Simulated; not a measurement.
# Rb2F6Ge, r2SCAN: a self-consistent calculation at fixed positions

Program: an electronic-structure code (development build), plane waves with its own PAW datasets. The cell matches entry 4124692 of the Crystallography Open Database, at 1.011 times its volume per atom.

## Input

Lengths are in Å, energies in eV and positions fractional. Keys for the starting density, mixing and convergence are left out.

```yaml
crystal:
  lattice:
    - [5.841513, 0.0, 0.0]
    - [-2.920757, 5.058901, 0.0]
    - [0.0, 0.0, 4.807706]
  atoms:
    - { symbol: Rb, position: [0.3333, 0.6667, 0.695] }
    - { symbol: Rb, position: [0.6667, 0.3333, 0.305] }
    - { symbol: F, position: [0.144, 0.856, 0.213] }
    - { symbol: F, position: [0.144, 0.288, 0.213] }
    - { symbol: F, position: [0.712, 0.856, 0.213] }
    - { symbol: F, position: [0.856, 0.144, 0.787] }
    - { symbol: F, position: [0.288, 0.144, 0.787] }
    - { symbol: F, position: [0.856, 0.712, 0.787] }
    - { symbol: Ge, position: [0.0, 0.0, 0.0] }
kpoints:
  mp_grid: { grid: [4, 4, 4], shift: [0.0, 0.0, 0.0] }
magnetization:
  spin_polarized: false
scf:
  occupations: { method: cold, width: 0.032 }
  lower_state_search: "off"
hamiltonian:
  pseudopotentials: { kind: paw }
  xc: r2scan
basis:
  ecutwfc: 500
```

## Result

- Free energy: -15726.9869 eV per cell, -1747.4430 eV per atom (its zero depends on the PAW datasets)
- Energy extrapolated to zero smearing: -15726.9869 eV per cell
- Valence electrons: 74
- k-points at the start of the run: 24
- Spin: not polarised

Electrons near each atom are the smooth valence density's integral over a sphere (radii in Å: Rb 1.40, F 0.96, Ge 1.40). The spheres may overlap, only waves up to 11 Å⁻¹ are summed, and the values aren't ionic charges.

| Atom | Electrons |
|---|---|
| Rb 1 | 7.47 |
| Rb 2 | 7.47 |
| F 3 | 6.79 |
| F 4 | 6.79 |
| F 5 | 6.79 |
| F 6 | 6.79 |
| F 7 | 6.79 |
| F 8 | 6.79 |
| Ge 9 | 15.66 |

Long-wave Fourier components of the smooth valence density, as its integral over the cell times exp(-iG·r), in electrons:

| h k l | d, Å | Re | Im |
|---|---|---|---|
| 1 0 0 | 5.059 | 18.1 | 0.00 |
| 0 1 0 | 5.059 | 18.1 | 0.00 |
| 1 -1 0 | 5.059 | 18.1 | 0.00 |
| 0 0 1 | 4.808 | 16.0 | 0.00 |
| 1 0 1 | 3.485 | 15.6 | 0.00 |
| 1 0 -1 | 3.485 | 13.3 | 0.00 |
| 0 1 1 | 3.485 | 13.3 | 0.00 |
| 0 1 -1 | 3.485 | 15.6 | 0.00 |
| 1 -1 1 | 3.485 | 13.3 | 0.00 |
| 1 -1 -1 | 3.485 | 15.6 | 0.00 |
| 1 1 0 | 2.921 | 8.39 | 0.00 |
| 2 -1 0 | 2.921 | 8.39 | 0.00 |
| 1 -2 0 | 2.921 | 8.39 | 0.00 |
| 2 0 0 | 2.530 | -8.19 | 0.00 |

This state isn't known to be the ground state.
